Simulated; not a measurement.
# Th2TeN2, PBE: a self-consistent calculation at fixed positions

Program: an electronic-structure code (development build), plane waves with its own PAW datasets. The cell is strained, with displaced atoms. It was generated, and needn't be a real material.

## Input

Lengths are in Å, energies in eV and positions fractional. Keys for the starting density, mixing and convergence are left out.

```yaml
crystal:
  lattice:
    - [-0.059959, 4.069732, -0.077104]
    - [4.131945, -0.059959, 0.092759]
    - [1.888559, 2.127439, -6.490253]
  atoms:
    - { symbol: Th, position: [0.320879, 0.357611, 0.312852] }
    - { symbol: Th, position: [0.662214, 0.661534, 0.684654] }
    - { symbol: Te, position: [0.013322, 0.982398, 0.002345] }
    - { symbol: "N", position: [0.255693, 0.790611, 0.502639] }
    - { symbol: "N", position: [0.775369, 0.237722, 0.501265] }
kpoints:
  mp_grid: { grid: [5, 5, 3], shift: [0.0, 0.0, 0.0] }
magnetization:
  spin_polarized: false
scf:
  occupations: { method: gaussian, width: 0.1847 }
  lower_state_search: "off"
hamiltonian:
  pseudopotentials: { kind: paw }
  xc: pbe
basis:
  ecutwfc: 420
```

## Result

- Free energy: -34223.7563 eV per cell, -6844.7513 eV per atom (its zero depends on the PAW datasets)
- Energy extrapolated to zero smearing: -34223.7563 eV per cell
- Valence electrons: 50
- k-points at the start of the run: 38
- Spin: not polarised

Electrons near each atom are the smooth valence density's integral over a sphere (radii in Å: Th 1.40, Te 1.40, N 1.02). The spheres may overlap, only waves up to 11 Å⁻¹ are summed, and the values aren't ionic charges.

| Atom | Electrons |
|---|---|
| Th 1 | 8.71 |
| Th 2 | 8.67 |
| Te 3 | 14.21 |
| N 4 | 4.94 |
| N 5 | 4.98 |

Long-wave Fourier components of the smooth valence density, as its integral over the cell times exp(-iG·r), in electrons:

| h k l | d, Å | Re | Im |
|---|---|---|---|
| 0 0 1 | 6.490 | -2.63 | -0.15 |
| 0 1 0 | 3.985 | 6.02 | 1.60 |
| 1 0 1 | 3.922 | 3.65 | -1.54 |
| 0 1 1 | 3.884 | 3.91 | 1.58 |
| 1 0 0 | 3.840 | 6.40 | -1.32 |
| 0 0 2 | 3.245 | 11.4 | -0.58 |
| 0 1 -1 | 3.055 | 16.3 | 0.76 |
| 1 0 2 | 3.019 | 17.4 | -0.59 |
| 1 -1 0 | 2.938 | 9.57 | -0.87 |
| 0 1 2 | 2.922 | 17.6 | 0.29 |
| 1 0 -1 | 2.910 | 15.9 | -0.26 |
| 1 1 1 | 2.857 | 9.33 | 1.47 |
| 1 -1 1 | 2.737 | 13.0 | -2.15 |
| 1 -1 -1 | 2.620 | 11.3 | -1.75 |

This state isn't known to be the ground state.
